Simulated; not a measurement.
# F6BaPbC8Rb8Pd4, r2SCAN: a self-consistent calculation at fixed positions

Program: an electronic-structure code (development build), plane waves with its own PAW datasets. The cell is a stack of two films. It was generated, and needn't be a real material.

## Input

Lengths are in Å, energies in eV and positions fractional. Keys for the starting density, mixing and convergence are left out.

```yaml
crystal:
  lattice:
    - [5.119309, 0.000356, 0.02135]
    - [-0.292918, 4.980422, 0.03095]
    - [0.104296, 0.158779, 25.027771]
  atoms:
    - { symbol: F, position: [0.597783, 0.35415, 0.045117] }
    - { symbol: F, position: [0.134173, 0.29794, 0.119468] }
    - { symbol: F, position: [0.552604, 0.879128, 0.116252] }
    - { symbol: F, position: [0.006687, 0.77075, 0.093558] }
    - { symbol: F, position: [0.081877, 0.244113, 0.021619] }
    - { symbol: F, position: [0.473735, 0.828814, 0.020501] }
    - { symbol: Ba, position: [0.72382, 0.506636, 0.159283] }
    - { symbol: Pb, position: [0.30257, 0.061455, 0.070075] }
    - { symbol: C, position: [0.240413, 0.904487, 0.354893] }
    - { symbol: C, position: [0.730934, 0.919696, 0.552] }
    - { symbol: C, position: [0.221569, 0.908039, 0.749719] }
    - { symbol: C, position: [0.742032, 0.926435, 0.946445] }
    - { symbol: C, position: [0.227106, 0.151324, 0.35472] }
    - { symbol: C, position: [0.712346, 0.179958, 0.55024] }
    - { symbol: C, position: [0.216008, 0.151206, 0.74789] }
    - { symbol: C, position: [0.728239, 0.164488, 0.944734] }
    - { symbol: Rb, position: [0.223013, 0.8118, 0.222846] }
    - { symbol: Rb, position: [0.731717, 0.818588, 0.419877] }
    - { symbol: Rb, position: [0.224679, 0.826789, 0.617493] }
    - { symbol: Rb, position: [0.729579, 0.808766, 0.812901] }
    - { symbol: Rb, position: [0.720804, 0.249777, 0.28946] }
    - { symbol: Rb, position: [0.243626, 0.253213, 0.481831] }
    - { symbol: Rb, position: [0.728715, 0.261472, 0.682588] }
    - { symbol: Rb, position: [0.23411, 0.249261, 0.880146] }
    - { symbol: Pd, position: [0.220479, 0.538671, 0.353513] }
    - { symbol: Pd, position: [0.728704, 0.525681, 0.553426] }
    - { symbol: Pd, position: [0.223554, 0.553674, 0.747844] }
    - { symbol: Pd, position: [0.730285, 0.543258, 0.944572] }
kpoints:
  mp_grid: { grid: [4, 4, 1], shift: [0.5, 0.5, 0.5] }
magnetization:
  spin_polarized: false
scf:
  occupations: { method: fermi_dirac, width: 0.095 }
  lower_state_search: "off"
hamiltonian:
  pseudopotentials: { kind: paw }
  xc: r2scan
basis:
  ecutwfc: 500
```

## Result

- Free energy: -78918.5931 eV per cell, -2818.5212 eV per atom (its zero depends on the PAW datasets)
- Energy extrapolated to zero smearing: -78918.4838 eV per cell
- Valence electrons: 242
- k-points at the start of the run: 8
- Spin: not polarised

Electrons near each atom are the smooth valence density's integral over a sphere (radii in Å: F 0.96, Ba 1.40, Pb 1.40, C 1.06, Rb 1.40, Pd 1.40). The spheres may overlap, only waves up to 11 Å⁻¹ are summed, and the values aren't ionic charges.

| Atom | Electrons |
|---|---|
| F 1 | 6.69 |
| F 2 | 6.79 |
| F 3 | 6.80 |
| F 4 | 6.74 |
| F 5 | 6.75 |
| F 6 | 6.74 |
| Ba 7 | 7.38 |
| Pb 8 | 12.69 |
| C 9 | 4.54 |
| C 10 | 4.22 |
| C 11 | 4.68 |
| C 12 | 4.47 |
| C 13 | 4.42 |
| C 14 | 4.53 |
| C 15 | 4.43 |
| C 16 | 4.51 |
| Rb 17 | 7.49 |
| Rb 18 | 7.48 |
| Rb 19 | 7.48 |
| Rb 20 | 7.48 |
| Rb 21 | 7.50 |
| Rb 22 | 7.48 |
| Rb 23 | 7.48 |
| Rb 24 | 7.47 |
| Pd 25 | 17.91 |
| Pd 26 | 18.02 |
| Pd 27 | 17.92 |
| Pd 28 | 17.60 |

Long-wave Fourier components of the smooth valence density, as its integral over the cell times exp(-iG·r), in electrons:

| h k l | d, Å | Re | Im |
|---|---|---|---|
| 0 0 1 | 25.026 | 20.8 | -3.00 |
| 0 0 2 | 12.513 | 22.6 | -11.7 |
| 0 0 3 | 8.342 | 18.8 | -24.3 |
| 0 0 4 | 6.256 | 0.72 | -28.9 |
| 1 0 0 | 5.110 | -4.76 | -7.25 |
| 1 0 1 | 5.016 | -17.6 | 3.42 |
| 0 0 5 | 5.005 | -11.6 | 49.7 |
| 1 0 -1 | 4.998 | 5.00 | 2.34 |
| 0 1 0 | 4.980 | -24.1 | 3.66 |
| 0 1 1 | 4.896 | 10.5 | -14.3 |
| 0 1 -1 | 4.872 | 13.0 | 3.75 |
| 1 0 2 | 4.746 | -5.60 | 42.6 |
| 1 0 -2 | 4.716 | -19.8 | 34.4 |
| 0 1 2 | 4.648 | 2.93 | -22.5 |

This state isn't known to be the ground state.
